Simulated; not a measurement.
# Sn2Y2Au2, PBE: a self-consistent calculation at fixed positions

Program: an electronic-structure code (development build), plane waves with its own PAW datasets. The cell matches entry 1510305 of the Crystallography Open Database, at 1.012 times its volume per atom.

## Input

Lengths are in Å, energies in eV and positions fractional. Keys for the starting density, mixing and convergence are left out.

```yaml
crystal:
  lattice:
    - [2.326636, 4.029851, 0.0]
    - [-2.326636, 4.029851, 0.0]
    - [0.0, 0.0, 7.400865]
  atoms:
    - { symbol: Sn, position: [0.6667, 0.6666, 0.47249] }
    - { symbol: Sn, position: [0.3334, 0.3333, 0.97249] }
    - { symbol: "Y", position: [0.0, 0.0, 0.2498] }
    - { symbol: "Y", position: [0.0, 0.0, 0.7498] }
    - { symbol: Au, position: [0.6667, 0.6666, 0.07] }
    - { symbol: Au, position: [0.3334, 0.3333, 0.57] }
kpoints:
  mp_grid: { grid: [5, 5, 3], shift: [0.0, 0.0, 0.0] }
magnetization:
  spin_polarized: false
scf:
  occupations: { method: fermi_dirac }
  lower_state_search: "off"
hamiltonian:
  pseudopotentials: { kind: paw }
  xc: pbe
basis:
  ecutwfc: 420
```

## Result

- Free energy: -46049.4339 eV per cell, -7674.9056 eV per atom (its zero depends on the PAW datasets)
- Energy extrapolated to zero smearing: -46049.4158 eV per cell
- Valence electrons: 88
- k-points at the start of the run: 24
- Spin: not polarised

Electrons near each atom are the smooth valence density's integral over a sphere (radii in Å: Sn 1.40, Y 1.40, Au 1.40). The spheres may overlap, only waves up to 11 Å⁻¹ are summed, and the values aren't ionic charges.

| Atom | Electrons |
|---|---|
| Sn 1 | 12.40 |
| Sn 2 | 12.40 |
| Y 3 | 8.87 |
| Y 4 | 8.87 |
| Au 5 | 17.97 |
| Au 6 | 17.97 |

Long-wave Fourier components of the smooth valence density, as its integral over the cell times exp(-iG·r), in electrons:

| h k l | d, Å | Re | Im |
|---|---|---|---|
| 0 1 0 | 4.030 | -10.6 | -0.01 |
| 1 0 0 | 4.030 | -10.6 | 0.01 |
| 1 1 0 | 4.030 | -10.6 | 0.00 |
| 0 0 2 | 3.700 | 22.6 | -14.7 |
| 0 1 1 | 3.539 | 12.6 | 5.02 |
| 0 1 -1 | 3.539 | -12.6 | 5.01 |
| 1 0 1 | 3.539 | 12.6 | 5.01 |
| 1 0 -1 | 3.539 | -12.6 | 5.02 |
| 1 1 1 | 3.539 | -12.6 | -5.01 |
| 1 1 -1 | 3.539 | 12.6 | -5.01 |
| 0 1 2 | 2.726 | -23.0 | 5.60 |
| 0 1 -2 | 2.726 | -23.0 | -5.61 |
| 1 0 2 | 2.726 | -23.0 | 5.61 |
| 1 0 -2 | 2.726 | -23.0 | -5.60 |

This state isn't known to be the ground state.
